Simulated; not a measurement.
# Si2Pt2La, r2SCAN: a self-consistent calculation at fixed positions

Program: an electronic-structure code (development build), plane waves with its own PAW datasets. The cell matches entry 1538217 of the Crystallography Open Database, at 1.021 times its volume per atom.

## Input

Lengths are in Å, energies in eV and positions fractional. Keys for the starting density, mixing and convergence are left out.

```yaml
crystal:
  lattice:
    - [-2.15855648, 2.15855648, 4.94850244]
    - [2.15855648, -2.15855648, 4.94850244]
    - [2.15855648, 2.15855648, -4.94850244]
  atoms:
    - { symbol: Si, position: [0.375, 0.375, 0.0] }
    - { symbol: Si, position: [0.625, 0.625, 0.0] }
    - { symbol: Pt, position: [0.75, 0.25, 0.5] }
    - { symbol: Pt, position: [0.25, 0.75, 0.5] }
    - { symbol: La, position: [0.0, 0.0, 0.0] }
kpoints:
  mp_grid: { grid: [5, 5, 6], shift: [0.0, 0.0, 0.5] }
magnetization:
  spin_polarized: false
scf:
  occupations: { method: fermi_dirac }
  lower_state_search: "off"
hamiltonian:
  pseudopotentials: { kind: paw }
  xc: r2scan
basis:
  ecutwfc: 500
```

## Result

- Free energy: -32621.8600 eV per cell, -6524.3720 eV per atom (its zero depends on the PAW datasets)
- Energy extrapolated to zero smearing: -32621.8131 eV per cell
- Valence electrons: 55
- k-points at the start of the run: 45
- Spin: not polarised

Electrons near each atom are the smooth valence density's integral over a sphere (radii in Å: Si 1.40, Pt 1.40, La 1.40). The spheres may overlap, only waves up to 11 Å⁻¹ are summed, and the values aren't ionic charges.

| Atom | Electrons |
|---|---|
| Si 1 | 3.67 |
| Si 2 | 3.67 |
| Pt 3 | 17.20 |
| Pt 4 | 17.20 |
| La 5 | 8.20 |

Long-wave Fourier components of the smooth valence density, as its integral over the cell times exp(-iG·r), in electrons:

| h k l | d, Å | Re | Im |
|---|---|---|---|
| 1 1 -1 | 4.949 | -22.3 | 0.00 |
| 0 1 0 | 3.957 | 3.14 | 0.00 |
| 0 1 -1 | 3.957 | 3.14 | 0.00 |
| 1 0 0 | 3.957 | 3.14 | 0.00 |
| 1 0 -1 | 3.957 | 3.14 | 0.00 |
| 0 0 1 | 3.053 | -15.9 | 0.00 |
| 1 -1 0 | 3.053 | -15.9 | 0.00 |
| 1 2 -2 | 2.621 | 3.93 | 0.00 |
| 1 2 -1 | 2.621 | 3.93 | 0.00 |
| 2 1 -2 | 2.621 | 3.93 | 0.00 |
| 2 1 -1 | 2.621 | 3.93 | 0.00 |
| 0 2 -1 | 2.598 | 21.7 | 0.00 |
| 1 1 0 | 2.598 | 21.7 | 0.00 |
| 1 1 -2 | 2.598 | 21.7 | 0.00 |

This state isn't known to be the ground state.
